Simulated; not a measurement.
# Hg2Fe2N6, PBE with on-site exact exchange: a self-consistent calculation at fixed positions

Program: an electronic-structure code (development build), plane waves with its own PAW datasets. The cell is a known structure type with other elements put in, at an estimated volume. It was generated, and needn't be a real material.

## Input

Lengths are in Å, energies in eV and positions fractional. Keys for the starting density, mixing and convergence are left out.

```yaml
crystal:
  lattice:
    - [2.75727183, 4.77572515, 0.0]
    - [-2.75727183, 4.77572515, 0.0]
    - [0.0, -3.18381376, 4.57658155]
  atoms:
    - { symbol: Hg, position: [0.0, 0.0, 0.0] }
    - { symbol: Hg, position: [0.5, 0.5, 0.5] }
    - { symbol: Fe, position: [0.22236, 0.22236, 0.66708], spin: 4.0 }
    - { symbol: Fe, position: [0.72236, 0.72236, 0.16708], spin: 4.0 }
    - { symbol: "N", position: [0.40324, 0.52224, 0.86302] }
    - { symbol: "N", position: [0.93754, 0.40324, 0.86302] }
    - { symbol: "N", position: [0.52224, 0.93754, 0.86302] }
    - { symbol: "N", position: [0.43754, 0.02224, 0.36302] }
    - { symbol: "N", position: [0.02224, 0.90324, 0.36302] }
    - { symbol: "N", position: [0.90324, 0.43754, 0.36302] }
kpoints:
  mp_grid: { grid: [4, 4, 4], shift: [0.0, 0.0, 0.5] }
magnetization:
  spin_polarized: true
scf:
  occupations: { method: fermi_dirac }
hamiltonian:
  pseudopotentials: { kind: paw }
  xc: pbe
  hubbard:
    projectors: all-electron-ortho-atomic
    sites: [{ species: Fe, l: d, exx: { coeff: 0.35 } }]
basis:
  ecutwfc: 420
```

## Result

- Free energy: -38854.3359 eV per cell, -3885.4336 eV per atom (its zero depends on the PAW datasets)
- Energy extrapolated to zero smearing: -38854.2511 eV per cell
- Valence electrons: 102
- k-points at the start of the run: 10
- Spin: collinear
- Total spin moment of the cell: about 3.1 μB

Electrons near each atom are the smooth valence density's integral over a sphere (radii in Å: Hg 1.40, Fe 1.40, N 1.02). The spheres may overlap, only waves up to 11 Å⁻¹ are summed, and the values aren't ionic charges. The spin moments are the program's own, from other spheres that don't overlap.

| Atom | Electrons | Spin moment, μB |
|---|---|---|
| Hg 1 | 18.57 | -0.12 |
| Hg 2 | 18.57 | -0.12 |
| Fe 3 | 16.16 | 3.52 |
| Fe 4 | 16.16 | 3.52 |
| N 5 | 4.66 | -0.62 |
| N 6 | 4.66 | -0.62 |
| N 7 | 4.66 | -0.62 |
| N 8 | 4.66 | -0.62 |
| N 9 | 4.66 | -0.62 |
| N 10 | 4.66 | -0.62 |

Long-wave Fourier components of the smooth valence density, as its integral over the cell times exp(-iG·r), in electrons:

| h k l | d, Å | Re | Im |
|---|---|---|---|
| 0 1 -1 | 3.920 | 1.14 | 13.6 |
| 1 1 0 | 3.920 | 1.14 | -13.6 |
| 1 0 -1 | 3.920 | 1.14 | 13.6 |
| 0 1 1 | 2.787 | 36.4 | 9.19 |
| 1 0 1 | 2.787 | 36.4 | 9.19 |
| 1 1 -2 | 2.787 | 36.4 | -9.19 |
| 1 2 -1 | 2.757 | 37.3 | 0.00 |
| 2 1 -1 | 2.757 | 37.3 | 0.00 |
| 1 -1 0 | 2.757 | 37.3 | 0.00 |
| 1 2 0 | 2.362 | -5.54 | 4.72 |
| 1 2 -2 | 2.362 | 5.54 | 4.72 |
| 2 1 0 | 2.362 | 5.54 | -4.72 |
| 1 -1 1 | 2.362 | -5.54 | 4.72 |
| 1 -1 -1 | 2.362 | 5.54 | 4.72 |

This state isn't known to be the ground state.
